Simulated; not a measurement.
# Tl2Mg4, a composed functional: a self-consistent calculation at fixed positions

Program: an electronic-structure code (development build), plane waves with its own PAW datasets. The cell is a known structure type with other elements put in, at an estimated volume. It was generated, and needn't be a real material.

## Input

Lengths are in Å, energies in eV and positions fractional. Keys for the starting density, mixing and convergence are left out.

```yaml
crystal:
  lattice:
    - [2.376036, 4.115415, 0.0]
    - [-2.376036, 4.115415, 0.0]
    - [0.0, 0.0, 5.927988]
  atoms:
    - { symbol: Tl, position: [0.3333, 0.3334, 0.25] }
    - { symbol: Tl, position: [0.6666, 0.6667, 0.75] }
    - { symbol: Mg, position: [0.3333, 0.3334, 0.75] }
    - { symbol: Mg, position: [0.6666, 0.6667, 0.25] }
    - { symbol: Mg, position: [0.0, 0.0, 0.0] }
    - { symbol: Mg, position: [0.0, 0.0, 0.5] }
kpoints:
  mp_grid: { grid: [5, 5, 3], shift: [0.0, 0.0, 0.0] }
magnetization:
  spin_polarized: false
scf:
  occupations: { method: gaussian, width: 0.1042 }
  lower_state_search: "off"
hamiltonian:
  pseudopotentials: { kind: paw }
  xc: { exchange: r2scan, correlation: pbe }
basis:
  ecutwfc: 500
```

## Result

- Free energy: -30618.6000 eV per cell, -5103.1000 eV per atom (its zero depends on the PAW datasets)
- Energy extrapolated to zero smearing: -30618.5924 eV per cell
- Valence electrons: 66
- k-points at the start of the run: 18
- Spin: not polarised

Electrons near each atom are the smooth valence density's integral over a sphere (radii in Å: Tl 1.40, Mg 1.40). The spheres may overlap, only waves up to 11 Å⁻¹ are summed, and the values aren't ionic charges.

| Atom | Electrons |
|---|---|
| Tl 1 | 11.59 |
| Tl 2 | 11.59 |
| Mg 3 | 9.07 |
| Mg 4 | 9.07 |
| Mg 5 | 8.95 |
| Mg 6 | 8.95 |

Long-wave Fourier components of the smooth valence density, as the integral over the cell of the density times exp(-iG·r), in electrons:

| h k l | d, Å | Re | Im |
|---|---|---|---|
| 0 1 0 | 4.115 | -1.09 | 0.01 |
| 1 0 0 | 4.115 | -1.09 | -0.01 |
| 1 1 0 | 4.115 | -1.08 | 0.00 |
| 0 1 1 | 3.381 | -0.68 | 0.00 |
| 0 1 -1 | 3.381 | 0.68 | 0.00 |
| 1 0 1 | 3.381 | -0.68 | 0.00 |
| 1 0 -1 | 3.381 | 0.68 | 0.00 |
| 1 1 1 | 3.381 | 0.68 | 0.00 |
| 1 1 -1 | 3.381 | -0.68 | 0.00 |
| 0 0 2 | 2.964 | -13.8 | 0.00 |
| 0 1 2 | 2.405 | 24.2 | 0.00 |
| 0 1 -2 | 2.405 | 24.2 | 0.00 |
| 1 0 2 | 2.405 | 24.2 | 0.00 |
| 1 0 -2 | 2.405 | 24.2 | 0.00 |

This state isn't known to be the ground state.
